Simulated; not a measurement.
# Ga2Ge2Li2, r2SCAN: a self-consistent calculation at fixed positions

Program: an electronic-structure code (development build), plane waves with its own PAW datasets. The cell is strained, with displaced atoms. It was generated, and needn't be a real material.

## Input

Lengths are in Å, energies in eV and positions fractional. Keys for the starting density, mixing and convergence are left out.

```yaml
crystal:
  lattice:
    - [4.075531, 0.021513, -0.011251]
    - [-2.019135, 3.62547, 0.029779]
    - [-0.018279, 0.045313, 6.549025]
  atoms:
    - { symbol: Ga, position: [0.34094, 0.657308, 0.074977] }
    - { symbol: Ga, position: [0.665908, 0.346655, 0.529133] }
    - { symbol: Ge, position: [0.333994, 0.65729, 0.417835] }
    - { symbol: Ge, position: [0.745206, 0.378685, 0.939041] }
    - { symbol: Li, position: [0.978105, 0.961401, 0.257759] }
    - { symbol: Li, position: [0.973034, 0.011143, 0.746837] }
kpoints:
  mp_grid: { grid: [5, 5, 3], shift: [0.0, 0.0, 0.0] }
magnetization:
  spin_polarized: false
scf:
  occupations: { method: fermi_dirac }
  lower_state_search: "off"
hamiltonian:
  pseudopotentials: { kind: paw }
  xc: r2scan
basis:
  ecutwfc: 500
```

## Result

- Free energy: -16597.5427 eV per cell, -2766.2571 eV per atom (its zero depends on the PAW datasets)
- Energy extrapolated to zero smearing: -16597.5321 eV per cell
- Valence electrons: 60
- k-points at the start of the run: 38
- Spin: not polarised

Electrons near each atom are the smooth valence density's integral over a sphere (radii in Å: Ga 1.40, Ge 1.40, Li 1.40). The spheres may overlap, only waves up to 11 Å⁻¹ are summed, and the values aren't ionic charges.

| Atom | Electrons |
|---|---|
| Ga 1 | 12.42 |
| Ga 2 | 12.23 |
| Ge 3 | 13.36 |
| Ge 4 | 13.13 |
| Li 5 | 2.90 |
| Li 6 | 2.73 |

Long-wave Fourier components of the smooth valence density, as the integral over the cell of the density times exp(-iG·r), in electrons:

| h k l | d, Å | Re | Im |
|---|---|---|---|
| 0 0 1 | 6.548 | -0.48 | -4.73 |
| 0 1 0 | 3.636 | -20.9 | 2.08 |
| 1 0 0 | 3.571 | -12.1 | 2.33 |
| 1 -1 0 | 3.539 | -16.1 | 1.99 |
| 0 0 2 | 3.274 | 23.2 | 4.86 |
| 0 1 1 | 3.197 | 11.0 | 2.23 |
| 0 1 -1 | 3.160 | -13.7 | -0.61 |
| 1 0 1 | 3.137 | -9.01 | 5.64 |
| 1 0 -1 | 3.133 | 17.2 | -1.96 |
| 1 -1 -1 | 3.129 | -13.9 | 0.63 |
| 1 -1 1 | 3.099 | 9.95 | 1.88 |
| 0 1 2 | 2.450 | -15.9 | -6.09 |
| 1 -1 -2 | 2.417 | -15.3 | -0.16 |
| 0 1 -2 | 2.417 | -17.7 | -0.17 |

This state isn't known to be the ground state.
